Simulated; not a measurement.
# GdAgGa3, PBE: a self-consistent calculation at fixed positions

Program: an electronic-structure code (development build), plane waves with its own PAW datasets. The cell is disordered. It was generated, and needn't be a real material.

## Input

Lengths are in Å, energies in eV and positions fractional. Keys for the starting density, mixing and convergence are left out.

```yaml
crystal:
  lattice:
    - [5.143673, -0.985569, 0.453336]
    - [-0.657453, 4.634572, 0.598174]
    - [-0.321244, -0.386199, 4.493285]
  atoms:
    - { symbol: Gd, position: [0.029107, 0.891152, 0.517067] }
    - { symbol: Ag, position: [0.636477, 0.2602, 0.462088] }
    - { symbol: Ga, position: [0.086029, 0.434067, 0.12684] }
    - { symbol: Ga, position: [0.472359, 0.697571, 0.773975] }
    - { symbol: Ga, position: [0.385548, 0.144223, 0.981098] }
kpoints:
  mp_grid: { grid: [4, 4, 4], shift: [0.5, 0.0, 0.5] }
magnetization:
  spin_polarized: false
scf:
  occupations: { method: fermi_dirac }
  lower_state_search: "off"
hamiltonian:
  pseudopotentials: { kind: paw }
  xc: pbe
basis:
  ecutwfc: 420
```

## Result

- Free energy: -28265.2497 eV per cell, -5653.0499 eV per atom (its zero depends on the PAW datasets)
- Energy extrapolated to zero smearing: -28264.8135 eV per cell
- Valence electrons: 76
- k-points at the start of the run: 32
- Spin: not polarised

Electrons near each atom are the smooth valence density's integral over a sphere (radii in Å: Gd 1.40, Ag 1.40, Ga 1.40). The spheres may overlap, only waves up to 11 Å⁻¹ are summed, and the values aren't ionic charges.

| Atom | Electrons |
|---|---|
| Gd 1 | 15.89 |
| Ag 2 | 18.20 |
| Ga 3 | 12.09 |
| Ga 4 | 12.13 |
| Ga 5 | 12.27 |

Long-wave Fourier components of the smooth valence density, as its integral over the cell times exp(-iG·r), in electrons:

| h k l | d, Å | Re | Im |
|---|---|---|---|
| 1 0 0 | 4.992 | -6.31 | -5.41 |
| 0 0 1 | 4.509 | -8.90 | 1.98 |
| 0 1 0 | 4.478 | 2.87 | -9.58 |
| 1 -1 0 | 4.013 | -6.13 | -11.9 |
| 1 0 1 | 3.434 | -4.01 | -31.1 |
| 0 1 1 | 3.286 | -23.3 | 2.17 |
| 1 0 -1 | 3.265 | -6.78 | -4.98 |
| 0 1 -1 | 3.079 | 6.03 | -7.58 |
| 1 -1 -1 | 3.024 | 2.75 | 6.08 |
| 1 -1 1 | 2.972 | -4.62 | 22.0 |
| 1 1 0 | 2.912 | 5.46 | 7.25 |
| 2 -1 0 | 2.543 | 9.13 | -2.85 |
| 1 1 1 | 2.531 | -20.6 | -1.98 |
| 2 0 0 | 2.496 | 19.1 | -10.2 |

This state isn't known to be the ground state.
